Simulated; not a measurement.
# Sr2Ga2H2Si2, PBE: a self-consistent calculation at fixed positions

Program: an electronic-structure code (development build), plane waves with its own PAW datasets. The cell is disordered. It was generated, and needn't be a real material.

## Input

Lengths are in Å, energies in eV and positions fractional. Keys for the starting density, mixing and convergence are left out.

```yaml
crystal:
  lattice:
    - [5.399162, 0.622136, 0.358696]
    - [-0.663511, 5.432136, 0.220997]
    - [0.273309, 0.545492, 5.708094]
  atoms:
    - { symbol: Sr, position: [0.603222, 0.675584, 0.839658] }
    - { symbol: Sr, position: [0.884009, 0.962345, 0.263804] }
    - { symbol: Ga, position: [0.581628, 0.4356, 0.371969] }
    - { symbol: Ga, position: [0.407857, 0.150881, 0.043377] }
    - { symbol: H, position: [0.129721, 0.500487, 0.086185] }
    - { symbol: H, position: [0.426331, 0.129146, 0.593907] }
    - { symbol: Si, position: [0.13132, 0.893926, 0.716405] }
    - { symbol: Si, position: [0.806163, 0.202521, 0.718222] }
kpoints:
  mp_grid: { grid: [4, 4, 3], shift: [0.0, 0.5, 0.5] }
magnetization:
  spin_polarized: false
scf:
  occupations: { method: fermi_dirac }
  lower_state_search: "off"
hamiltonian:
  pseudopotentials: { kind: paw }
  xc: pbe
basis:
  ecutwfc: 420
```

## Result

- Free energy: -15955.6768 eV per cell, -1994.4596 eV per atom (its zero depends on the PAW datasets)
- Energy extrapolated to zero smearing: -15955.6093 eV per cell
- Valence electrons: 56
- k-points at the start of the run: 24
- Spin: not polarised

Electrons near each atom are the smooth valence density's integral over a sphere (radii in Å: Sr 1.40, Ga 1.40, H 0.66, Si 1.40). The spheres may overlap, only waves up to 11 Å⁻¹ are summed, and the values aren't ionic charges.

| Atom | Electrons |
|---|---|
| Sr 1 | 8.20 |
| Sr 2 | 8.13 |
| Ga 3 | 11.87 |
| Ga 4 | 11.87 |
| H 5 | 0.52 |
| H 6 | 0.55 |
| Si 7 | 3.11 |
| Si 8 | 3.28 |

Long-wave Fourier components of the smooth valence density, as its integral over the cell times exp(-iG·r), in electrons:

| h k l | d, Å | Re | Im |
|---|---|---|---|
| 0 0 1 | 5.648 | 5.42 | -6.93 |
| 0 1 0 | 5.430 | 2.71 | -6.88 |
| 1 0 0 | 5.404 | -17.1 | 8.33 |
| 0 1 1 | 4.197 | 1.35 | -2.13 |
| 1 0 1 | 4.174 | -2.08 | -6.25 |
| 1 -1 0 | 3.870 | 14.1 | -13.7 |
| 1 1 0 | 3.792 | 5.27 | 2.01 |
| 0 1 -1 | 3.683 | 15.8 | -1.84 |
| 1 0 -1 | 3.681 | -6.56 | -9.08 |
| 1 1 1 | 3.446 | -7.22 | -4.30 |
| 1 -1 -1 | 3.197 | 3.84 | 3.51 |
| 1 -1 1 | 3.188 | -8.72 | -7.11 |
| 1 1 -1 | 2.916 | -22.9 | 7.00 |
| 0 0 2 | 2.824 | 0.10 | 6.96 |

This state isn't known to be the ground state.
